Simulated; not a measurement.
# Mg2Na2As2, a composed functional: a self-consistent calculation at fixed positions

Program: an electronic-structure code (development build), plane waves with its own PAW datasets. The cell is strained, with displaced atoms. It was generated, and needn't be a real material.

## Input

Lengths are in Å, energies in eV and positions fractional. Keys for the starting density, mixing and convergence are left out.

```yaml
crystal:
  lattice:
    - [4.497086, 0.010374, -0.010218]
    - [0.010374, 4.452765, -0.041021]
    - [-0.016495, -0.066216, 7.050603]
  atoms:
    - { symbol: Mg, position: [0.999873, 0.070289, 0.957038] }
    - { symbol: Mg, position: [0.521885, 0.49711, 0.042329] }
    - { symbol: Na, position: [0.515457, 0.9842, 0.651186] }
    - { symbol: Na, position: [0.007116, 0.442572, 0.355741] }
    - { symbol: As, position: [0.519861, 0.012149, 0.223506] }
    - { symbol: As, position: [0.007937, 0.487475, 0.814647] }
kpoints:
  mp_grid: { grid: [4, 4, 3], shift: [0.0, 0.0, 0.0] }
magnetization:
  spin_polarized: false
scf:
  occupations: { method: fermi_dirac }
  lower_state_search: "off"
hamiltonian:
  pseudopotentials: { kind: paw }
  xc: { exchange: pbe, correlation: pbe }
basis:
  ecutwfc: 420
```

## Result

- Free energy: -16535.1194 eV per cell, -2755.8532 eV per atom (its zero depends on the PAW datasets)
- Energy extrapolated to zero smearing: -16535.1182 eV per cell
- Valence electrons: 68
- k-points at the start of the run: 26
- Spin: not polarised

Electrons near each atom are the smooth valence density's integral over a sphere (radii in Å: Mg 1.40, Na 1.40, As 1.40). The spheres may overlap, only waves up to 11 Å⁻¹ are summed, and the values aren't ionic charges.

| Atom | Electrons |
|---|---|
| Mg 1 | 9.30 |
| Mg 2 | 9.07 |
| Na 3 | 8.21 |
| Na 4 | 8.23 |
| As 5 | 14.12 |
| As 6 | 14.28 |

Long-wave Fourier components of the smooth valence density, as the integral over the cell of the density times exp(-iG·r), in electrons:

| h k l | d, Å | Re | Im |
|---|---|---|---|
| 0 0 1 | 7.050 | 15.5 | -0.73 |
| 1 0 0 | 4.497 | 0.21 | 2.48 |
| 0 1 0 | 4.452 | -0.35 | -7.59 |
| 1 0 -1 | 3.799 | 1.06 | -13.8 |
| 0 1 -1 | 3.796 | -1.67 | 4.35 |
| 1 0 1 | 3.784 | 3.89 | 15.5 |
| 0 1 1 | 3.733 | -5.16 | -9.68 |
| 0 0 2 | 3.525 | -9.21 | 4.68 |
| 1 1 0 | 3.171 | -20.3 | -4.32 |
| 1 -1 0 | 3.157 | -20.0 | 7.84 |
| 1 1 -1 | 2.910 | 13.7 | -2.10 |
| 1 -1 1 | 2.892 | 13.8 | 0.19 |
| 1 1 1 | 2.874 | 16.0 | -2.33 |
| 1 -1 -1 | 2.870 | 15.4 | 0.02 |

This state isn't known to be the ground state.
